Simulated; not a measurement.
# C2Cl6F6Si2, PBE: a self-consistent calculation at fixed positions

Program: an electronic-structure code (development build), plane waves with its own PAW datasets. The cell is strained, with displaced atoms. It was generated, and needn't be a real material.

## Input

Lengths are in Å, energies in eV and positions fractional. Keys for the starting density, mixing and convergence are left out.

```yaml
crystal:
  lattice:
    - [5.707125, 4.497408, -0.0187]
    - [5.82262, -4.640734, 0.106742]
    - [0.24557, 0.079518, -5.914246]
  atoms:
    - { symbol: C, position: [0.358343, 0.368691, 0.219319] }
    - { symbol: C, position: [0.628008, 0.653053, 0.759579] }
    - { symbol: Cl, position: [0.291311, 0.945748, 0.185847] }
    - { symbol: Cl, position: [0.04467, 0.693235, 0.80831] }
    - { symbol: Cl, position: [0.69278, 0.046029, 0.798501] }
    - { symbol: Cl, position: [0.928717, 0.303751, 0.195403] }
    - { symbol: F, position: [0.375068, 0.366904, 0.036927] }
    - { symbol: F, position: [0.609108, 0.622741, 0.9794] }
    - { symbol: Cl, position: [0.179045, 0.167187, 0.640378] }
    - { symbol: Cl, position: [0.825182, 0.830747, 0.349158] }
    - { symbol: Si, position: [0.18073, 0.195501, 0.305121] }
    - { symbol: Si, position: [0.794107, 0.812138, 0.668375] }
    - { symbol: F, position: [0.522465, 0.297572, 0.314244] }
    - { symbol: F, position: [0.713419, 0.478975, 0.677385] }
    - { symbol: F, position: [0.487243, 0.712667, 0.6823] }
    - { symbol: F, position: [0.301142, 0.518761, 0.302685] }
kpoints:
  mp_grid: { grid: [3, 3, 3], shift: [0.5, 0.0, 0.5] }
magnetization:
  spin_polarized: false
scf:
  occupations: { method: fermi_dirac, width: 0.0401 }
  lower_state_search: "off"
hamiltonian:
  pseudopotentials: { kind: paw }
  xc: pbe
basis:
  ecutwfc: 420
```

## Result

- Free energy: -13100.8194 eV per cell, -818.8012 eV per atom (its zero depends on the PAW datasets)
- Energy extrapolated to zero smearing: -13100.8194 eV per cell
- Valence electrons: 100
- k-points at the start of the run: 14
- Spin: not polarised

Electrons near each atom are the smooth valence density's integral over a sphere (radii in Å: C 1.06, Cl 1.28, F 0.96, Si 1.40). The spheres may overlap, only waves up to 11 Å⁻¹ are summed, and the values aren't ionic charges.

| Atom | Electrons |
|---|---|
| C 1 | 7.86 |
| C 2 | 6.73 |
| Cl 3 | 6.35 |
| Cl 4 | 6.32 |
| Cl 5 | 6.42 |
| Cl 6 | 6.35 |
| F 7 | 7.26 |
| F 8 | 6.90 |
| Cl 9 | 6.34 |
| Cl 10 | 6.40 |
| Si 11 | 4.68 |
| Si 12 | 5.07 |
| F 13 | 6.91 |
| F 14 | 6.84 |
| F 15 | 7.15 |
| F 16 | 7.07 |

Long-wave Fourier components of the smooth valence density, as its integral over the cell times exp(-iG·r), in electrons:

| h k l | d, Å | Re | Im |
|---|---|---|---|
| 0 1 0 | 7.250 | -14.5 | 0.20 |
| 1 0 0 | 7.068 | -15.9 | 0.81 |
| 0 0 1 | 5.914 | 1.94 | -1.23 |
| 1 1 0 | 5.760 | -1.15 | -0.64 |
| 1 0 1 | 4.633 | -22.2 | -1.74 |
| 0 1 -1 | 4.583 | 14.0 | -1.53 |
| 0 1 1 | 4.582 | -22.8 | 1.37 |
| 1 -1 0 | 4.567 | 23.7 | 0.14 |
| 1 0 -1 | 4.444 | 13.3 | -1.97 |
| 1 1 1 | 4.199 | 15.4 | -1.87 |
| 1 1 -1 | 4.057 | -12.9 | 3.46 |
| 1 -1 1 | 3.664 | 0.04 | -0.94 |
| 0 2 0 | 3.625 | -6.68 | 1.26 |
| 1 2 0 | 3.574 | -0.78 | -0.78 |

This state isn't known to be the ground state.
